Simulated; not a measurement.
# NdO6C3H3, PBE: a self-consistent calculation at fixed positions

Program: an electronic-structure code (development build), plane waves with its own PAW datasets. The cell matches entry 7004547 of the Crystallography Open Database, at 0.983 times its volume per atom.

## Input

Lengths are in Å, energies in eV and positions fractional. Keys for the starting density, mixing and convergence are left out.

```yaml
crystal:
  lattice:
    - [5.264823, 3.039645, 1.346647]
    - [-5.264823, 3.039645, 1.346647]
    - [0.0, -6.079291, 1.346647]
  atoms:
    - { symbol: Nd, position: [0.7992, 0.7993, 0.7992] }
    - { symbol: O, position: [0.21141, 0.21139, 0.4659] }
    - { symbol: O, position: [0.4659, 0.21141, 0.21139] }
    - { symbol: O, position: [0.21139, 0.4659, 0.21141] }
    - { symbol: O, position: [0.9155, 0.5133, 0.9155] }
    - { symbol: O, position: [0.9155, 0.9155, 0.5133] }
    - { symbol: O, position: [0.5133, 0.9155, 0.9155] }
    - { symbol: C, position: [0.18558, 0.64424, 0.18558] }
    - { symbol: C, position: [0.18558, 0.18558, 0.64424] }
    - { symbol: C, position: [0.64424, 0.18558, 0.18558] }
    - { symbol: H, position: [0.414154, 0.931407, 0.414154] }
    - { symbol: H, position: [0.414154, 0.414154, 0.931407] }
    - { symbol: H, position: [0.931407, 0.414154, 0.414154] }
kpoints:
  mp_grid: { grid: [5, 5, 5], shift: [0.5, 0.5, 0.5] }
magnetization:
  spin_polarized: false
scf:
  occupations: { method: fermi_dirac, width: 0.1305 }
  lower_state_search: "off"
hamiltonian:
  pseudopotentials: { kind: paw }
  xc: pbe
basis:
  ecutwfc: 420
```

## Result

- Free energy: -11537.7853 eV per cell, -887.5219 eV per atom (its zero depends on the PAW datasets)
- Energy extrapolated to zero smearing: -11537.3397 eV per cell
- Valence electrons: 65
- k-points at the start of the run: 63
- Spin: not polarised

Electrons near each atom are the smooth valence density's integral over a sphere (radii in Å: Nd 1.40, O 0.95, C 1.06, H 0.66). The spheres may overlap, only waves up to 11 Å⁻¹ are summed, and the values aren't ionic charges.

| Atom | Electrons |
|---|---|
| Nd 1 | 11.39 |
| O 2 | 6.00 |
| O 3 | 6.00 |
| O 4 | 6.00 |
| O 5 | 6.00 |
| O 6 | 6.00 |
| O 7 | 6.00 |
| C 8 | 5.74 |
| C 9 | 5.74 |
| C 10 | 5.74 |
| H 11 | 0.92 |
| H 12 | 0.92 |
| H 13 | 0.92 |

Long-wave Fourier components of the smooth valence density, as its integral over the cell times exp(-iG·r), in electrons:

| h k l | d, Å | Re | Im |
|---|---|---|---|
| 1 -1 0 | 5.265 | 8.33 | 0.01 |
| 0 1 -1 | 5.265 | 8.33 | -0.01 |
| 1 0 -1 | 5.265 | 8.33 | 0.00 |
| 0 0 1 | 3.694 | 3.43 | -0.64 |
| 0 1 0 | 3.694 | 3.43 | -0.64 |
| 1 0 0 | 3.694 | 3.43 | -0.64 |
| 1 -2 1 | 3.040 | -7.00 | -1.56 |
| 2 -1 -1 | 3.040 | -7.00 | 1.57 |
| 1 1 -2 | 3.040 | -7.00 | -1.57 |
| 1 -1 1 | 3.024 | -14.3 | 8.71 |
| 1 -1 -1 | 3.024 | -14.3 | -8.71 |
| 1 1 -1 | 3.024 | -14.3 | 8.71 |
| 2 -2 0 | 2.632 | 15.0 | 0.00 |
| 0 2 -2 | 2.632 | 15.0 | -0.01 |

This state isn't known to be the ground state.
